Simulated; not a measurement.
# Sc2B2O7, r2SCAN: a self-consistent calculation at fixed positions

Program: an electronic-structure code (development build), plane waves with its own PAW datasets. The cell is a known structure type with other elements put in, at an estimated volume, with no exact symmetry. It was generated, and needn't be a real material.

## Input

Lengths are in Å, energies in eV and positions fractional. Keys for the starting density, mixing and convergence are left out.

```yaml
crystal:
  lattice:
    - [3.17228887, 4.09165764, 0.1761084]
    - [3.178981, -4.09677313, -0.12083069]
    - [1.00358257, -0.16059379, -4.3955798]
  atoms:
    - { symbol: Sc, position: [0.313693, 0.707676, 0.459642] }
    - { symbol: Sc, position: [0.690249, 0.300324, 0.511535] }
    - { symbol: B, position: [0.208391, 0.216307, 0.092223] }
    - { symbol: B, position: [0.789166, 0.777316, 0.933094] }
    - { symbol: O, position: [0.982681, 0.042024, 0.944122] }
    - { symbol: O, position: [0.413146, 0.407505, 0.757788] }
    - { symbol: O, position: [0.607124, 0.586938, 0.200548] }
    - { symbol: O, position: [0.387019, 0.118413, 0.277836] }
    - { symbol: O, position: [0.900144, 0.617238, 0.719897] }
    - { symbol: O, position: [0.595661, 0.890824, 0.727302] }
    - { symbol: O, position: [0.088661, 0.372795, 0.277916] }
kpoints:
  mp_grid: { grid: [4, 4, 4], shift: [0.5, 0.5, 0.0] }
magnetization:
  spin_polarized: false
scf:
  occupations: { method: fermi_dirac }
  lower_state_search: "off"
hamiltonian:
  pseudopotentials: { kind: paw }
  xc: r2scan
basis:
  ecutwfc: 500
```

## Result

- Free energy: -8583.5943 eV per cell, -780.3268 eV per atom (its zero depends on the PAW datasets)
- Energy extrapolated to zero smearing: -8583.4556 eV per cell
- Valence electrons: 70
- k-points at the start of the run: 32
- Spin: not polarised

Electrons near each atom are the smooth valence density's integral over a sphere (radii in Å: Sc 1.40, B 1.15, O 0.95). The spheres may overlap, only waves up to 11 Å⁻¹ are summed, and the values aren't ionic charges.

| Atom | Electrons |
|---|---|
| Sc 1 | 9.88 |
| Sc 2 | 10.13 |
| B 3 | 4.31 |
| B 4 | 4.34 |
| O 5 | 5.81 |
| O 6 | 5.67 |
| O 7 | 5.83 |
| O 8 | 5.90 |
| O 9 | 5.71 |
| O 10 | 5.76 |
| O 11 | 5.80 |

Long-wave Fourier components of the smooth valence density, as its integral over the cell times exp(-iG·r), in electrons:

| h k l | d, Å | Re | Im |
|---|---|---|---|
| 1 0 0 | 4.976 | -8.56 | 1.14 |
| 0 1 0 | 4.908 | -7.67 | -1.98 |
| 0 0 1 | 4.396 | -9.42 | 0.39 |
| 1 -1 0 | 4.086 | 2.27 | 0.68 |
| 0 1 1 | 3.688 | 0.88 | 1.67 |
| 1 0 1 | 3.525 | -0.58 | 2.35 |
| 1 -1 -1 | 3.107 | 17.7 | 0.16 |
| 1 0 -1 | 3.103 | 16.7 | 0.16 |
| 1 1 0 | 3.102 | 0.47 | -2.33 |
| 0 1 -1 | 2.974 | 12.6 | -1.85 |
| 1 -1 1 | 2.890 | 17.3 | 3.35 |
| 1 1 1 | 2.837 | -15.0 | -0.20 |
| 2 -1 0 | 2.507 | 6.70 | 2.46 |
| 2 0 0 | 2.488 | 2.57 | 1.08 |

This state isn't known to be the ground state.
